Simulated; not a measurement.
# AuMg, HSE06: a self-consistent calculation at fixed positions

Program: an electronic-structure code (development build), plane waves with its own PAW datasets. The cell is a known structure type with other elements put in, at an estimated volume. It was generated, and needn't be a real material.

## Input

Lengths are in Å, energies in eV and positions fractional. Keys for the starting density, mixing and convergence are left out.

```yaml
crystal:
  lattice:
    - [3.50388, 0.0, 0.0]
    - [0.0, 3.50388, 0.0]
    - [0.0, 0.0, 3.50388]
  atoms:
    - { symbol: Au, position: [0.0, 0.0, 0.0] }
    - { symbol: Mg, position: [0.5, 0.5, 0.5] }
kpoints:
  mp_grid: { grid: [3, 3, 3], shift: [0, 0, 0] }
magnetization:
  spin_polarized: false
scf:
  occupations: { method: fermi_dirac }
hamiltonian:
  pseudopotentials: { kind: paw }
  xc: hse06
basis:
  ecutwfc: 420
```

## Result

The hybrid ran on the mesh above. Its free energy and density were then corrected to a 5×5×5 mesh, by adding the change that a PBE run showed between the two meshes.

- Free energy: -15077.2092 eV per cell, -7538.6046 eV per atom (its zero depends on the PAW datasets)
- Valence electrons: 29
- k-points at the start of the run: 4
- Spin: not polarised

Electrons near each atom are the smooth valence density's integral over a sphere (radii in Å: Au 1.40, Mg 1.40). The spheres may overlap, only waves up to 11 Å⁻¹ are summed, and the values aren't ionic charges.

| Atom | Electrons |
|---|---|
| Au 1 | 17.74 |
| Mg 2 | 8.75 |

Long-wave Fourier components of the smooth valence density, as its integral over the cell times exp(-iG·r), in electrons:

| h k l | d, Å | Re | Im |
|---|---|---|---|
| 0 0 1 | 3.504 | 5.75 | 0.00 |
| 0 1 0 | 3.504 | 5.75 | 0.00 |
| 1 0 0 | 3.504 | 5.75 | 0.00 |
| 0 1 1 | 2.478 | 16.0 | 0.00 |
| 0 1 -1 | 2.478 | 16.0 | 0.00 |
| 1 0 1 | 2.478 | 16.0 | 0.00 |
| 1 0 -1 | 2.478 | 16.0 | 0.00 |
| 1 1 0 | 2.478 | 16.0 | 0.00 |
| 1 -1 0 | 2.478 | 16.0 | 0.00 |
| 1 1 1 | 2.023 | 1.36 | 0.00 |
| 1 1 -1 | 2.023 | 1.36 | 0.00 |
| 1 -1 1 | 2.023 | 1.36 | 0.00 |
| 1 -1 -1 | 2.023 | 1.36 | 0.00 |
| 0 0 2 | 1.752 | 10.8 | 0.00 |

This state isn't known to be the ground state.
